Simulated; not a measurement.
# EuB2Ir2, PBE: a self-consistent calculation at fixed positions

Program: an electronic-structure code (development build), plane waves with its own PAW datasets. The cell is a known structure type with other elements put in, then strained and with its atoms displaced. It was generated, and needn't be a real material.

## Input

Lengths are in Å, energies in eV and positions fractional. Keys for the starting density, mixing and convergence are left out.

```yaml
crystal:
  lattice:
    - [0.045671, 3.804029, 0.005793]
    - [3.926154, 0.045671, -0.024907]
    - [2.016812, 1.917664, -4.681614]
  atoms:
    - { symbol: Eu, position: [0.99123, 0.999048, 0.003338] }
    - { symbol: B, position: [0.370535, 0.360549, 0.254611] }
    - { symbol: B, position: [0.637919, 0.609217, 0.751067] }
    - { symbol: Ir, position: [0.715331, 0.275177, 0.509801] }
    - { symbol: Ir, position: [0.275805, 0.758319, 0.473081] }
kpoints:
  mp_grid: { grid: [5, 5, 4], shift: [0.5, 0.0, 0.5] }
magnetization:
  spin_polarized: false
scf:
  occupations: { method: fermi_dirac }
  lower_state_search: "off"
hamiltonian:
  pseudopotentials: { kind: paw }
  xc: pbe
basis:
  ecutwfc: 420
```

## Result

- Free energy: -32944.7729 eV per cell, -6588.9546 eV per atom (its zero depends on the PAW datasets)
- Energy extrapolated to zero smearing: -32944.3832 eV per cell
- Valence electrons: 57
- k-points at the start of the run: 50
- Spin: not polarised

Electrons near each atom are the smooth valence density's integral over a sphere (radii in Å: Eu 1.40, B 1.15, Ir 1.40). The spheres may overlap, only waves up to 11 Å⁻¹ are summed, and the values aren't ionic charges.

| Atom | Electrons |
|---|---|
| Eu 1 | 14.89 |
| B 2 | 2.91 |
| B 3 | 2.79 |
| Ir 4 | 16.36 |
| Ir 5 | 16.34 |

Long-wave Fourier components of the smooth valence density, as its integral over the cell times exp(-iG·r), in electrons:

| h k l | d, Å | Re | Im |
|---|---|---|---|
| 0 0 1 | 4.672 | -13.7 | -1.72 |
| 0 1 1 | 3.636 | 12.7 | -0.56 |
| 0 1 0 | 3.602 | 7.50 | -0.05 |
| 1 0 0 | 3.527 | 4.37 | 0.55 |
| 1 0 1 | 3.518 | 10.2 | 0.63 |
| 1 1 1 | 2.764 | -7.04 | 0.92 |
| 1 -1 0 | 2.700 | -6.20 | -2.19 |
| 0 1 2 | 2.455 | 4.64 | -0.20 |
| 0 1 -1 | 2.424 | 7.91 | 0.49 |
| 1 0 -1 | 2.413 | 13.5 | 0.45 |
| 1 0 2 | 2.406 | 9.34 | 0.12 |
| 1 1 2 | 2.386 | 22.6 | 0.58 |
| 1 1 0 | 2.372 | 22.1 | -0.71 |
| 1 -1 -1 | 2.349 | 21.0 | 1.66 |

This state isn't known to be the ground state.
